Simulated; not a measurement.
# Ti2S2, a composed functional +U: a self-consistent calculation at fixed positions

Program: an electronic-structure code (development build), plane waves with its own PAW datasets. The cell is a known structure type with other elements put in, then strained and with its atoms displaced. It was generated, and needn't be a real material.

## Input

Lengths are in Å, energies in eV and positions fractional. Keys for the starting density, mixing and convergence are left out.

```yaml
crystal:
  lattice:
    - [3.375685, -0.003039, -0.015779]
    - [-1.690474, 2.929325, 0.068114]
    - [-0.02758, 0.12155, 5.947269]
  atoms:
    - { symbol: Ti, position: [0.004198, 0.983007, 0.005369], spin: 1.0 }
    - { symbol: Ti, position: [0.000791, 0.988423, 0.501641], spin: -1.0 }
    - { symbol: S, position: [0.327609, 0.664551, 0.251838] }
    - { symbol: S, position: [0.674599, 0.342661, 0.74739] }
kpoints:
  mp_grid: { grid: [6, 6, 3], shift: [0.5, 0.0, 0.0] }
magnetization:
  spin_polarized: true
scf:
  occupations: { method: fermi_dirac, width: 0.0287 }
hamiltonian:
  pseudopotentials: { kind: paw }
  xc: { exchange: { rpw86: 0.39, pbe: 0.61 }, correlation: lda }
  hubbard:
    projectors: all-electron-ortho-atomic
    sites: [{ species: Ti, l: d, u_eff: 2.21 }]
basis:
  ecutwfc: 420
```

## Result

- Free energy: -6910.6821 eV per cell, -1727.6705 eV per atom (its zero depends on the PAW datasets)
- Energy extrapolated to zero smearing: -6910.6802 eV per cell
- Valence electrons: 36
- k-points at the start of the run: 54
- Spin: collinear
- Total spin moment of the cell: about -2.3 μB

Electrons near each atom are the smooth valence density's integral over a sphere (radii in Å: Ti 1.40, S 1.32). The spheres may overlap, only waves up to 11 Å⁻¹ are summed, and the values aren't ionic charges. The spin moments are the program's own, from other spheres that don't overlap.

| Atom | Electrons | Spin moment, μB |
|---|---|---|
| Ti 1 | 11.23 | -0.87 |
| Ti 2 | 11.27 | -0.78 |
| S 3 | 5.82 | 0.01 |
| S 4 | 5.80 | 0.02 |

Long-wave Fourier components of the smooth valence density, as its integral over the cell times exp(-iG·r), in electrons:

| h k l | d, Å | Re | Im |
|---|---|---|---|
| 0 0 1 | 5.943 | -0.14 | -0.24 |
| 0 0 2 | 2.972 | 9.17 | -0.69 |
| 0 1 0 | 2.926 | 11.7 | 1.38 |
| 1 -1 0 | 2.926 | 11.8 | -1.58 |
| 1 0 0 | 2.922 | 12.1 | -0.21 |
| 0 1 1 | 2.669 | 3.72 | -0.01 |
| 1 -1 -1 | 2.655 | -3.71 | -0.27 |
| 1 0 1 | 2.635 | -3.76 | -0.29 |
| 1 0 -1 | 2.609 | 3.72 | -0.02 |
| 1 -1 1 | 2.596 | 3.50 | -0.44 |
| 0 1 -1 | 2.583 | -3.44 | 0.47 |
| 0 1 2 | 2.129 | 11.7 | 0.46 |
| 1 -1 -2 | 2.115 | 11.6 | -0.64 |
| 1 0 2 | 2.097 | 11.4 | -0.62 |

This state isn't known to be the ground state.
